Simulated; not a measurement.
# O10RbTe3Sr2, a composed functional: a self-consistent calculation at fixed positions

Program: an electronic-structure code (development build), plane waves with its own PAW datasets. The cell is a known structure type with other elements put in, at an estimated volume. It was generated, and needn't be a real material.

## Input

Lengths are in Å, energies in eV and positions fractional. Keys for the starting density, mixing and convergence are left out.

```yaml
crystal:
  lattice:
    - [4.162327, 0.0, 0.0]
    - [0.0, 4.162327, 0.0]
    - [0.0, 0.0, 16.321616]
  atoms:
    - { symbol: O, position: [0.0, 0.5, 0.265] }
    - { symbol: O, position: [0.5, 0.0, 0.265] }
    - { symbol: O, position: [0.0, 0.5, 0.735] }
    - { symbol: O, position: [0.5, 0.0, 0.735] }
    - { symbol: O, position: [0.0, 0.0, 0.4] }
    - { symbol: O, position: [0.0, 0.0, 0.6] }
    - { symbol: Rb, position: [0.5, 0.5, 0.5] }
    - { symbol: O, position: [0.0, 0.5, 0.0] }
    - { symbol: O, position: [0.5, 0.0, 0.0] }
    - { symbol: Te, position: [0.0, 0.0, 0.0] }
    - { symbol: Te, position: [0.0, 0.0, 0.2887] }
    - { symbol: Te, position: [0.0, 0.0, 0.7113] }
    - { symbol: Sr, position: [0.5, 0.5, 0.1461] }
    - { symbol: Sr, position: [0.5, 0.5, 0.8539] }
    - { symbol: O, position: [0.0, 0.0, 0.129] }
    - { symbol: O, position: [0.0, 0.0, 0.871] }
kpoints:
  mp_grid: { grid: [4, 4, 2], shift: [0.5, 0.5, 0.5] }
magnetization:
  spin_polarized: false
scf:
  occupations: { method: gaussian, width: 0.0132 }
  lower_state_search: "off"
hamiltonian:
  pseudopotentials: { kind: paw }
  xc: { exchange: r2scan, correlation: pbe }
basis:
  ecutwfc: 500
```

## Result

- Free energy: -37056.1377 eV per cell, -2316.0086 eV per atom (its zero depends on the PAW datasets)
- Energy extrapolated to zero smearing: -37056.1358 eV per cell
- Valence electrons: 137
- k-points at the start of the run: 3
- Spin: not polarised

Electrons near each atom are the smooth valence density's integral over a sphere (radii in Å: O 0.95, Rb 1.40, Te 1.40, Sr 1.40). The spheres may overlap, only waves up to 11 Å⁻¹ are summed, and the values aren't ionic charges.

| Atom | Electrons |
|---|---|
| O 1 | 5.68 |
| O 2 | 5.68 |
| O 3 | 5.68 |
| O 4 | 5.68 |
| O 5 | 5.72 |
| O 6 | 5.72 |
| Rb 7 | 7.44 |
| O 8 | 5.72 |
| O 9 | 5.72 |
| Te 10 | 14.22 |
| Te 11 | 14.37 |
| Te 12 | 14.37 |
| Sr 13 | 7.90 |
| Sr 14 | 7.90 |
| O 15 | 5.62 |
| O 16 | 5.62 |

Long-wave Fourier components of the smooth valence density, as its integral over the cell times exp(-iG·r), in electrons:

| h k l | d, Å | Re | Im |
|---|---|---|---|
| 0 0 1 | 16.322 | 19.3 | 0.00 |
| 0 0 2 | 8.161 | -16.1 | 0.00 |
| 0 0 3 | 5.441 | 21.9 | 0.00 |
| 0 1 0 | 4.162 | 37.1 | 0.00 |
| 1 0 0 | 4.162 | 37.1 | 0.00 |
| 0 0 4 | 4.080 | 29.8 | 0.00 |
| 0 1 1 | 4.033 | 2.72 | 0.00 |
| 0 1 -1 | 4.033 | 2.72 | 0.00 |
| 1 0 1 | 4.033 | 2.72 | 0.00 |
| 1 0 -1 | 4.033 | 2.72 | 0.00 |
| 0 1 2 | 3.708 | -7.69 | 0.00 |
| 0 1 -2 | 3.708 | -7.69 | 0.00 |
| 1 0 2 | 3.708 | -7.69 | 0.00 |
| 1 0 -2 | 3.708 | -7.69 | 0.00 |

This state isn't known to be the ground state.
